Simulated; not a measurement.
# Al2S8P2, r2SCAN: a self-consistent calculation at fixed positions

Program: an electronic-structure code (development build), plane waves with its own PAW datasets. The cell is a known structure type with other elements put in, at an estimated volume, with no exact symmetry. It was generated, and needn't be a real material.

## Input

Lengths are in Å, energies in eV and positions fractional. Keys for the starting density, mixing and convergence are left out.

```yaml
crystal:
  lattice:
    - [5.4357304, 0.0169124, 0.00968715]
    - [0.01709274, 5.51819319, -0.00477034]
    - [0.01562716, -0.00761382, 8.74445621]
  atoms:
    - { symbol: Al, position: [0.457645, 0.978165, 0.509307] }
    - { symbol: S, position: [0.19158, 0.266619, 0.12805] }
    - { symbol: S, position: [0.840688, 0.744143, 0.120867] }
    - { symbol: S, position: [0.197457, 0.724438, 0.847074] }
    - { symbol: S, position: [0.8229, 0.223795, 0.892079] }
    - { symbol: Al, position: [0.026105, 0.013345, 0.9773] }
    - { symbol: S, position: [0.737118, 0.760979, 0.609218] }
    - { symbol: S, position: [0.249372, 0.212607, 0.633331] }
    - { symbol: S, position: [0.792685, 0.225932, 0.373292] }
    - { symbol: S, position: [0.220376, 0.803825, 0.372244] }
    - { symbol: P, position: [0.029291, 0.53001, 0.019792] }
    - { symbol: P, position: [0.967515, 0.014688, 0.514686] }
kpoints:
  mp_grid: { grid: [4, 3, 2], shift: [0.5, 0.0, 0.0] }
magnetization:
  spin_polarized: false
scf:
  occupations: { method: gaussian, width: 0.1033 }
  lower_state_search: "off"
hamiltonian:
  pseudopotentials: { kind: paw }
  xc: r2scan
basis:
  ecutwfc: 500
```

## Result

- Free energy: -9847.4698 eV per cell, -820.6225 eV per atom (its zero depends on the PAW datasets)
- Energy extrapolated to zero smearing: -9847.4698 eV per cell
- Valence electrons: 64
- k-points at the start of the run: 12
- Spin: not polarised

Electrons near each atom are the smooth valence density's integral over a sphere (radii in Å: Al 1.40, S 1.32, P 1.39). The spheres may overlap, only waves up to 11 Å⁻¹ are summed, and the values aren't ionic charges.

| Atom | Electrons |
|---|---|
| Al 1 | 3.22 |
| S 2 | 5.73 |
| S 3 | 5.88 |
| S 4 | 5.55 |
| S 5 | 5.71 |
| Al 6 | 3.78 |
| S 7 | 5.55 |
| S 8 | 5.54 |
| S 9 | 5.54 |
| S 10 | 5.57 |
| P 11 | 5.99 |
| P 12 | 5.50 |

Long-wave Fourier components of the smooth valence density, as the integral over the cell of the density times exp(-iG·r), in electrons:

| h k l | d, Å | Re | Im |
|---|---|---|---|
| 0 0 1 | 8.744 | -0.37 | 0.27 |
| 0 1 0 | 5.518 | 6.60 | 0.19 |
| 1 0 0 | 5.436 | 16.5 | -1.40 |
| 0 1 -1 | 4.670 | -8.07 | -1.38 |
| 0 1 1 | 4.663 | -9.19 | 0.08 |
| 1 0 1 | 4.624 | 7.39 | -2.70 |
| 1 0 -1 | 4.609 | 5.92 | 1.11 |
| 0 0 2 | 4.372 | 8.19 | -0.95 |
| 1 1 0 | 3.885 | 0.31 | 0.23 |
| 1 -1 0 | 3.860 | 0.17 | 1.03 |
| 1 1 1 | 3.552 | -2.49 | 2.69 |
| 1 1 -1 | 3.548 | -2.48 | 2.70 |
| 1 -1 1 | 3.537 | -4.10 | 1.44 |
| 1 -1 -1 | 3.527 | -2.04 | -0.15 |

This state isn't known to be the ground state.
